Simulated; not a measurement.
# Sr2Fe4As4, a composed functional: a self-consistent calculation at fixed positions

Program: an electronic-structure code (development build), plane waves with its own PAW datasets. The cell is a slab in vacuum. It was generated, and needn't be a real material.

## Input

Lengths are in Å, energies in eV and positions fractional. Keys for the starting density, mixing and convergence are left out.

```yaml
crystal:
  lattice:
    - [6.857235, 0.0, 0.0]
    - [1.144816, -3.735105, 0.0]
    - [0.0, 0.0, 18.987684]
  atoms:
    - { symbol: Sr, position: [0.14857, 0.935635, 0.173705] }
    - { symbol: Sr, position: [0.346493, 0.768161, 0.361001] }
    - { symbol: Fe, position: [0.547877, 0.660433, 0.031692] }
    - { symbol: Fe, position: [0.686519, 0.617859, 0.217337] }
    - { symbol: Fe, position: [0.586524, 0.190561, 0.124382] }
    - { symbol: Fe, position: [0.789432, 0.094275, 0.31659] }
    - { symbol: As, position: [0.317414, 0.338098, 0.040736] }
    - { symbol: As, position: [0.477917, 0.267972, 0.241397] }
    - { symbol: As, position: [0.812748, 0.628036, 0.093933] }
    - { symbol: As, position: [0.975152, 0.493024, 0.298481] }
kpoints:
  mp_grid: { grid: [3, 5, 1], shift: [0.5, 0.5, 0.0] }
magnetization:
  spin_polarized: false
scf:
  occupations: { method: fermi_dirac }
  lower_state_search: "off"
hamiltonian:
  pseudopotentials: { kind: paw }
  xc: { exchange: r2scan, correlation: pbesol }
basis:
  ecutwfc: 500
```

## Result

- Free energy: -44561.4082 eV per cell, -4456.1408 eV per atom (its zero depends on the PAW datasets)
- Energy extrapolated to zero smearing: -44561.1977 eV per cell
- Valence electrons: 144
- k-points at the start of the run: 8
- Spin: not polarised

Electrons near each atom are the smooth valence density's integral over a sphere (radii in Å: Sr 1.40, Fe 1.40, As 1.40). The spheres may overlap, only waves up to 11 Å⁻¹ are summed, and the values aren't ionic charges.

| Atom | Electrons |
|---|---|
| Sr 1 | 8.02 |
| Sr 2 | 8.00 |
| Fe 3 | 15.76 |
| Fe 4 | 15.79 |
| Fe 5 | 15.88 |
| Fe 6 | 15.63 |
| As 7 | 14.13 |
| As 8 | 14.45 |
| As 9 | 14.36 |
| As 10 | 14.33 |

Long-wave Fourier components of the smooth valence density, as its integral over the cell times exp(-iG·r), in electrons:

| h k l | d, Å | Re | Im |
|---|---|---|---|
| 0 0 1 | 18.988 | 44.9 | -101 |
| 0 0 2 | 9.494 | -25.1 | -28.2 |
| 1 0 0 | 6.556 | -29.0 | 27.5 |
| 0 0 3 | 6.329 | 22.1 | -6.06 |
| 1 0 1 | 6.197 | -0.15 | 17.6 |
| 1 0 -1 | 6.197 | -51.9 | -7.04 |
| 1 0 2 | 5.395 | -3.10 | 3.04 |
| 1 0 -2 | 5.395 | -21.0 | -40.0 |
| 0 0 4 | 4.747 | 9.19 | -38.6 |
| 1 0 3 | 4.554 | -1.42 | 4.60 |
| 1 0 -3 | 4.554 | 8.58 | -13.5 |
| 1 0 4 | 3.845 | -2.39 | -10.5 |
| 1 0 -4 | 3.845 | -21.8 | 0.43 |
| 0 0 5 | 3.797 | -13.1 | -17.2 |

This state isn't known to be the ground state.
